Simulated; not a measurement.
# Tb4Na4N2, a composed functional: a self-consistent calculation at fixed positions

Program: an electronic-structure code (development build), plane waves with its own PAW datasets. The cell is a known structure type with other elements put in, at an estimated volume. It was generated, and needn't be a real material.

## Input

Lengths are in Å, energies in eV and positions fractional. Keys for the starting density, mixing and convergence are left out.

```yaml
crystal:
  lattice:
    - [7.464649, 0.0, 0.0]
    - [0.0, 7.464649, 0.0]
    - [0.0, 0.0, 3.552361]
  atoms:
    - { symbol: Tb, position: [0.1744, 0.6744, 0.5] }
    - { symbol: Tb, position: [0.3256, 0.1744, 0.5] }
    - { symbol: Tb, position: [0.8256, 0.3256, 0.5] }
    - { symbol: Tb, position: [0.6744, 0.8256, 0.5] }
    - { symbol: Na, position: [0.3763, 0.8763, 0.0] }
    - { symbol: Na, position: [0.1237, 0.3763, 0.0] }
    - { symbol: Na, position: [0.6237, 0.1237, 0.0] }
    - { symbol: Na, position: [0.8763, 0.6237, 0.0] }
    - { symbol: "N", position: [0.0, 0.0, 0.0] }
    - { symbol: "N", position: [0.5, 0.5, 0.0] }
kpoints:
  mp_grid: { grid: [3, 3, 5], shift: [0.5, 0.5, 0.0] }
magnetization:
  spin_polarized: false
scf:
  occupations: { method: gaussian, width: 0.0118 }
  lower_state_search: "off"
hamiltonian:
  pseudopotentials: { kind: paw }
  xc: { exchange: b88, correlation: pbe }
basis:
  ecutwfc: 420
```

## Result

- Free energy: -46584.1824 eV per cell, -4658.4182 eV per atom (its zero depends on the PAW datasets)
- Energy extrapolated to zero smearing: -46584.1786 eV per cell
- Valence electrons: 122
- k-points at the start of the run: 9
- Spin: not polarised

Electrons near each atom are the smooth valence density's integral over a sphere (radii in Å: Tb 1.40, Na 1.40, N 1.02). The spheres may overlap, only waves up to 11 Å⁻¹ are summed, and the values aren't ionic charges.

| Atom | Electrons |
|---|---|
| Tb 1 | 16.99 |
| Tb 2 | 16.99 |
| Tb 3 | 16.99 |
| Tb 4 | 16.99 |
| Na 5 | 8.70 |
| Na 6 | 8.70 |
| Na 7 | 8.70 |
| Na 8 | 8.70 |
| N 9 | 4.34 |
| N 10 | 4.34 |

Long-wave Fourier components of the smooth valence density, as its integral over the cell times exp(-iG·r), in electrons:

| h k l | d, Å | Re | Im |
|---|---|---|---|
| 1 1 0 | 5.278 | -20.2 | 0.00 |
| 1 -1 0 | 5.278 | -20.2 | 0.00 |
| 0 2 0 | 3.732 | -22.5 | 0.00 |
| 2 0 0 | 3.732 | -22.5 | 0.00 |
| 0 0 1 | 3.552 | -16.5 | 0.00 |
| 1 2 0 | 3.338 | -17.0 | 0.00 |
| 1 -2 0 | 3.338 | 17.0 | 0.00 |
| 2 1 0 | 3.338 | 17.0 | 0.00 |
| 2 -1 0 | 3.338 | -17.0 | 0.00 |
| 1 1 1 | 2.947 | 3.11 | 0.00 |
| 1 1 -1 | 2.947 | 3.11 | 0.00 |
| 1 -1 1 | 2.947 | 3.11 | 0.00 |
| 1 -1 -1 | 2.947 | 3.11 | 0.00 |
| 2 2 0 | 2.639 | 20.5 | 0.00 |

A later search on this cell and these settings reached a state 31 meV per atom lower, so the state above isn't the ground state.
